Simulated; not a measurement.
# NaScTe2, PBE with spin-orbit coupling: a self-consistent calculation at fixed positions

Program: an electronic-structure code (development build), plane waves with its own PAW datasets. The cell is strained, with displaced atoms. It was generated, and needn't be a real material.

## Input

Lengths are in Å, energies in eV and positions fractional. Keys for the starting density, mixing and convergence are left out.

```yaml
crystal:
  lattice:
    - [4.135902, -0.00839, -0.03175]
    - [-2.075217, 3.590303, -0.024353]
    - [-2.126865, 1.116915, 7.429376]
  atoms:
    - { symbol: Na, position: [0.981514, 0.950563, 0.044627] }
    - { symbol: Sc, position: [0.558245, 0.526083, 0.484468] }
    - { symbol: Te, position: [0.219059, 0.748636, 0.738504] }
    - { symbol: Te, position: [0.760965, 0.246339, 0.252526] }
kpoints:
  mp_grid: { grid: [5, 5, 3], shift: [0.5, 0.5, 0.5] }
magnetization:
  noncollinear: true
  spin_orbit: true
scf:
  occupations: { method: fermi_dirac }
hamiltonian:
  pseudopotentials: { kind: paw_fr }
  xc: pbe
basis:
  ecutwfc: 420
```

## Result

- Free energy: -17591.8670 eV per cell, -4397.9667 eV per atom (its zero depends on the PAW datasets)
- Energy extrapolated to zero smearing: -17591.8650 eV per cell
- Valence electrons: 52
- k-points at the start of the run: 38
- Spin: spinor wavefunctions, with every site's spin moment under 0.01 μB

Electrons near each atom are the smooth valence density's integral over a sphere (radii in Å: Na 1.40, Sc 1.40, Te 1.40). The spheres may overlap, only waves up to 11 Å⁻¹ are summed, and the values aren't ionic charges.

| Atom | Electrons |
|---|---|
| Na 1 | 8.37 |
| Sc 2 | 9.41 |
| Te 3 | 14.18 |
| Te 4 | 14.30 |

Long-wave Fourier components of the smooth valence density, as its integral over the cell times exp(-iG·r), in electrons:

| h k l | d, Å | Re | Im |
|---|---|---|---|
| 0 0 1 | 7.425 | -2.95 | -3.26 |
| 0 0 2 | 3.712 | -8.92 | -3.68 |
| 0 1 0 | 3.552 | -0.14 | 3.32 |
| 1 -1 -1 | 3.545 | -1.80 | 2.66 |
| 1 0 0 | 3.517 | 3.23 | 3.57 |
| 1 0 -1 | 3.429 | -8.32 | -1.15 |
| 1 -1 0 | 3.414 | -7.12 | -3.75 |
| 0 1 1 | 3.391 | -7.00 | -1.18 |
| 0 1 -1 | 3.046 | 30.7 | 1.84 |
| 1 -1 -2 | 3.020 | 30.9 | -0.23 |
| 1 0 1 | 2.976 | 30.8 | -1.05 |
| 1 0 -2 | 2.822 | -0.75 | 7.27 |
| 1 -1 1 | 2.792 | 3.09 | -2.04 |
| 0 1 2 | 2.763 | 1.83 | -1.63 |

This state isn't known to be the ground state.
